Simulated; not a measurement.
# PBrBa2, PBE: a self-consistent calculation at fixed positions

Program: an electronic-structure code (development build), plane waves with its own PAW datasets. The cell is a known structure type with other elements put in, then strained and with its atoms displaced. It was generated, and needn't be a real material.

## Input

Lengths are in Å, energies in eV and positions fractional. Keys for the starting density, mixing and convergence are left out.

```yaml
crystal:
  lattice:
    - [2.285153, 4.142904, 0.01584]
    - [-2.278104, 4.138834, 0.057123]
    - [-2.347937, 1.447111, 7.767104]
  atoms:
    - { symbol: P, position: [0.519512, 0.008141, 0.497547] }
    - { symbol: Br, position: [0.091677, 0.899415, 0.999969] }
    - { symbol: Ba, position: [0.324213, 0.379581, 0.821011] }
    - { symbol: Ba, position: [0.722013, 0.444492, 0.216382] }
kpoints:
  mp_grid: { grid: [5, 5, 3], shift: [0.0, 0.0, 0.0] }
magnetization:
  spin_polarized: false
scf:
  occupations: { method: fermi_dirac }
  lower_state_search: "off"
hamiltonian:
  pseudopotentials: { kind: paw }
  xc: pbe
basis:
  ecutwfc: 420
```

## Result

- Free energy: -15441.2533 eV per cell, -3860.3133 eV per atom (its zero depends on the PAW datasets)
- Energy extrapolated to zero smearing: -15441.2151 eV per cell
- Valence electrons: 32
- k-points at the start of the run: 38
- Spin: not polarised

Electrons near each atom are the smooth valence density's integral over a sphere (radii in Å: P 1.39, Br 1.40, Ba 1.40). The spheres may overlap, only waves up to 11 Å⁻¹ are summed, and the values aren't ionic charges.

| Atom | Electrons |
|---|---|
| P 1 | 4.11 |
| Br 2 | 6.29 |
| Ba 3 | 7.40 |
| Ba 4 | 7.43 |

Long-wave Fourier components of the smooth valence density, as its integral over the cell times exp(-iG·r), in electrons:

| h k l | d, Å | Re | Im |
|---|---|---|---|
| 0 0 1 | 7.732 | 6.72 | -0.70 |
| 1 1 0 | 4.064 | 2.51 | 1.25 |
| 0 1 1 | 3.951 | -0.69 | 2.12 |
| 1 0 0 | 3.937 | -2.56 | -1.46 |
| 1 1 1 | 3.921 | -1.73 | -2.86 |
| 0 0 2 | 3.866 | -0.70 | 1.92 |
| 1 0 -1 | 3.789 | -3.67 | -2.34 |
| 0 1 0 | 3.748 | -2.10 | -2.72 |
| 1 1 -1 | 3.342 | 12.5 | 3.73 |
| 0 1 2 | 3.326 | 11.8 | 4.28 |
| 1 0 1 | 3.282 | 11.0 | -3.70 |
| 1 1 2 | 3.117 | -3.86 | -0.46 |
| 1 0 -2 | 3.040 | -1.60 | -1.57 |
| 0 1 -1 | 2.991 | -2.11 | -0.34 |

This state isn't known to be the ground state.
